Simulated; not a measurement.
# Te2Pr, PBE +U: a self-consistent calculation at fixed positions

Program: an electronic-structure code (development build), plane waves with its own PAW datasets. The cell is a crystal's, with a point defect. It was generated, and needn't be a real material.

## Input

Lengths are in Å, energies in eV and positions fractional. Keys for the starting density, mixing and convergence are left out.

```yaml
crystal:
  lattice:
    - [-6.414552, 3.218035, 3.151116]
    - [3.202041, -0.029633, 3.170279]
    - [3.157446, 3.103415, 0.014961]
  atoms:
    - { symbol: Te, position: [0.237132, 0.735726, 0.739602] }
    - { symbol: Te, position: [0.801104, 0.271458, 0.225487] }
    - { symbol: Pr, position: [0.496938, 0.489232, 0.452325], spin: 2.0 }
kpoints:
  mp_grid: { grid: [3, 5, 5], shift: [0.5, 0.0, 0.5] }
magnetization:
  spin_polarized: true
scf:
  occupations: { method: fermi_dirac, width: 0.0533 }
hamiltonian:
  pseudopotentials: { kind: paw }
  xc: pbe
  hubbard:
    projectors: all-electron-ortho-atomic
    sites: [{ species: Pr, l: f, u_eff: 4.35 }]
basis:
  ecutwfc: 420
```

## Result

- Free energy: -20896.3787 eV per cell, -6965.4596 eV per atom (its zero depends on the PAW datasets)
- Energy extrapolated to zero smearing: -20896.3580 eV per cell
- Valence electrons: 45
- k-points at the start of the run: 38
- Spin: collinear
- Total spin moment of the cell: about 1.9 μB

Electrons near each atom are the smooth valence density's integral over a sphere (radii in Å: Te 1.40, Pr 1.40). The spheres may overlap, only waves up to 11 Å⁻¹ are summed, and the values aren't ionic charges. The spin moments are the program's own, from other spheres that don't overlap.

| Atom | Electrons | Spin moment, μB |
|---|---|---|
| Te 1 | 14.09 | -0.04 |
| Te 2 | 13.98 | -0.05 |
| Pr 3 | 10.25 | 2.00 |

Eigenvalues of the Hubbard occupation matrices (spin up; spin down):

- Pr 3 4f: 0.00 0.01 0.01 0.02 0.02 0.99 1.00; 0.00 0.00 0.00 0.00 0.01 0.01 0.01

Long-wave Fourier components of the smooth valence density, as its integral over the cell times exp(-iG·r), in electrons:

| h k l | d, Å | Re | Im |
|---|---|---|---|
| 1 0 0 | 7.361 | -5.13 | -0.92 |
| 1 -1 -1 | 3.824 | -9.76 | 3.16 |
| 0 1 0 | 3.823 | -9.77 | -0.40 |
| 0 0 1 | 3.765 | -5.84 | -1.99 |
| 1 -1 0 | 3.683 | -14.7 | 1.80 |
| 2 0 0 | 3.680 | -12.6 | 5.11 |
| 0 1 1 | 3.638 | -15.2 | 0.63 |
| 1 0 -1 | 3.615 | -13.9 | 2.88 |
| 2 -1 -1 | 3.193 | 23.4 | -7.95 |
| 1 1 0 | 3.162 | 24.4 | -2.14 |
| 1 0 1 | 3.139 | 24.8 | 1.62 |
| 2 -1 0 | 2.937 | -10.4 | 1.29 |
| 2 0 -1 | 2.894 | -12.3 | 4.04 |
| 1 1 1 | 2.891 | -9.54 | -1.83 |

This state isn't known to be the ground state. An open f shell has many self-consistent states, and a run often ends in a higher one.
